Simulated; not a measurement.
# H4Ti2Fe2, r2SCAN: a self-consistent calculation at fixed positions

Program: an electronic-structure code (development build), plane waves with its own PAW datasets. The cell is strained, with displaced atoms. It was generated, and needn't be a real material.

## Input

Lengths are in Å, energies in eV and positions fractional. Keys for the starting density, mixing and convergence are left out.

```yaml
crystal:
  lattice:
    - [4.570582, 0.163647, -0.170643]
    - [-0.397633, 4.968598, 0.023754]
    - [-0.102755, 0.001738, 2.752945]
  atoms:
    - { symbol: H, position: [0.994892, 0.999218, 5.4e-05] }
    - { symbol: Ti, position: [0.273732, 0.236516, 0.494264] }
    - { symbol: Ti, position: [0.729482, 0.768709, 0.506116] }
    - { symbol: H, position: [0.494337, 0.002412, 0.004408] }
    - { symbol: H, position: [0.005398, 0.503284, 0.501641] }
    - { symbol: H, position: [0.50002, 0.499059, 0.992998] }
    - { symbol: Fe, position: [0.202046, 0.738078, 0.000556] }
    - { symbol: Fe, position: [0.804643, 0.264451, 0.000915] }
kpoints:
  mp_grid: { grid: [4, 4, 7], shift: [0.5, 0.0, 0.0] }
magnetization:
  spin_polarized: false
scf:
  occupations: { method: fermi_dirac }
  lower_state_search: "off"
hamiltonian:
  pseudopotentials: { kind: paw }
  xc: r2scan
total_charge: -1
basis:
  ecutwfc: 500
```

## Result

- Free energy: -14029.5251 eV per cell, -1753.6906 eV per atom (its zero depends on the PAW datasets)
- Energy extrapolated to zero smearing: -14029.4527 eV per cell
- Valence electrons: 61
- k-points at the start of the run: 56
- Spin: not polarised

Electrons near each atom are the smooth valence density's integral over a sphere (radii in Å: H 0.66, Ti 1.40, Fe 1.40). The spheres may overlap, only waves up to 11 Å⁻¹ are summed, and the values aren't ionic charges.

| Atom | Electrons |
|---|---|
| H 1 | 0.79 |
| Ti 2 | 11.34 |
| Ti 3 | 11.33 |
| H 4 | 0.72 |
| H 5 | 0.72 |
| H 6 | 0.71 |
| Fe 7 | 16.34 |
| Fe 8 | 16.33 |

Long-wave Fourier components of the smooth valence density, as its integral over the cell times exp(-iG·r), in electrons:

| h k l | d, Å | Re | Im |
|---|---|---|---|
| 0 1 0 | 4.980 | -0.34 | -0.01 |
| 1 0 0 | 4.560 | 6.11 | -0.19 |
| 1 -1 0 | 3.438 | -8.33 | 0.41 |
| 1 1 0 | 3.292 | 6.58 | -0.17 |
| 0 0 1 | 2.747 | 9.52 | -0.07 |
| 0 2 0 | 2.490 | -30.1 | 0.69 |
| 1 0 -1 | 2.434 | 7.36 | -0.10 |
| 0 1 1 | 2.411 | -2.25 | -0.01 |
| 0 1 -1 | 2.400 | -1.29 | 0.04 |
| 2 0 0 | 2.280 | -24.0 | 0.90 |
| 1 0 1 | 2.280 | 6.16 | -0.16 |
| 1 -2 0 | 2.227 | 0.69 | 0.09 |
| 1 -1 -1 | 2.211 | -27.4 | 0.02 |
| 1 1 -1 | 2.163 | 28.1 | -0.72 |

This state isn't known to be the ground state.
